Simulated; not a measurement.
# S2Ti, a composed functional: a self-consistent calculation at fixed positions

Program: an electronic-structure code (development build), plane waves with its own PAW datasets. The cell is a known structure type with other elements put in, then strained and with its atoms displaced. It was generated, and needn't be a real material.

## Input

Lengths are in Å, energies in eV and positions fractional. Keys for the starting density, mixing and convergence are left out.

```yaml
crystal:
  lattice:
    - [3.110644, -0.000852, -0.003476]
    - [-1.562392, 0.90644, 6.121709]
    - [1.55606, -2.700988, -0.004308]
  atoms:
    - { symbol: S, position: [0.786539, 0.251995, 0.808634], spin: 0.0 }
    - { symbol: Ti, position: [0.344468, 0.003054, 0.332777], spin: 1.0 }
    - { symbol: S, position: [0.649071, 0.781424, 0.598694], spin: 0.0 }
kpoints:
  mp_grid: { grid: [4, 2, 4], shift: [0, 0, 0] }
magnetization:
  spin_polarized: true
scf:
  occupations: { method: fermi_dirac }
hamiltonian:
  pseudopotentials: { kind: paw }
  xc:
    exchange: pbe
    correlation: pbe
    exx: [{ coeff: 0.371, omega: 0.555 }, { coeff: 0.055 }]
basis:
  ecutwfc: 420
```

## Result

The hybrid ran on the mesh above. Its free energy and density were then corrected to a 7×3×7 mesh, by adding the change that a PBE run showed between the two meshes.

- Free energy: -4307.4989 eV per cell, -1435.8330 eV per atom (its zero depends on the PAW datasets)
- Valence electrons: 24
- k-points at the start of the run: 20
- Spin: collinear, with every site's spin moment under 0.01 μB

Electrons near each atom are the smooth valence density's integral over a sphere (radii in Å: S 1.32, Ti 1.40). The spheres may overlap, only waves up to 11 Å⁻¹ are summed, and the values aren't ionic charges.

| Atom | Electrons |
|---|---|
| S 1 | 5.52 |
| Ti 2 | 11.75 |
| S 3 | 5.69 |

Long-wave Fourier components of the smooth valence density, as its integral over the cell times exp(-iG·r), in electrons:

| h k l | d, Å | Re | Im |
|---|---|---|---|
| 0 1 0 | 6.119 | 11.2 | -0.31 |
| 0 2 0 | 3.059 | 2.15 | 0.83 |
| 0 0 1 | 2.671 | -4.28 | -2.46 |
| 1 -1 1 | 2.669 | -6.37 | 3.63 |
| 1 0 0 | 2.666 | -4.47 | -1.63 |
| 0 1 -1 | 2.592 | -4.15 | 3.04 |
| 1 -1 0 | 2.587 | -4.09 | -3.42 |
| 1 0 1 | 2.585 | -4.53 | 4.87 |
| 1 -2 1 | 2.328 | -2.22 | 5.58 |
| 0 1 1 | 2.326 | -2.72 | -6.38 |
| 1 1 0 | 2.323 | -3.25 | -5.50 |
| 0 2 -1 | 2.177 | -1.78 | 5.92 |
| 1 -2 0 | 2.174 | -2.07 | -6.15 |
| 1 1 1 | 2.170 | -0.52 | 5.53 |

This state isn't known to be the ground state.
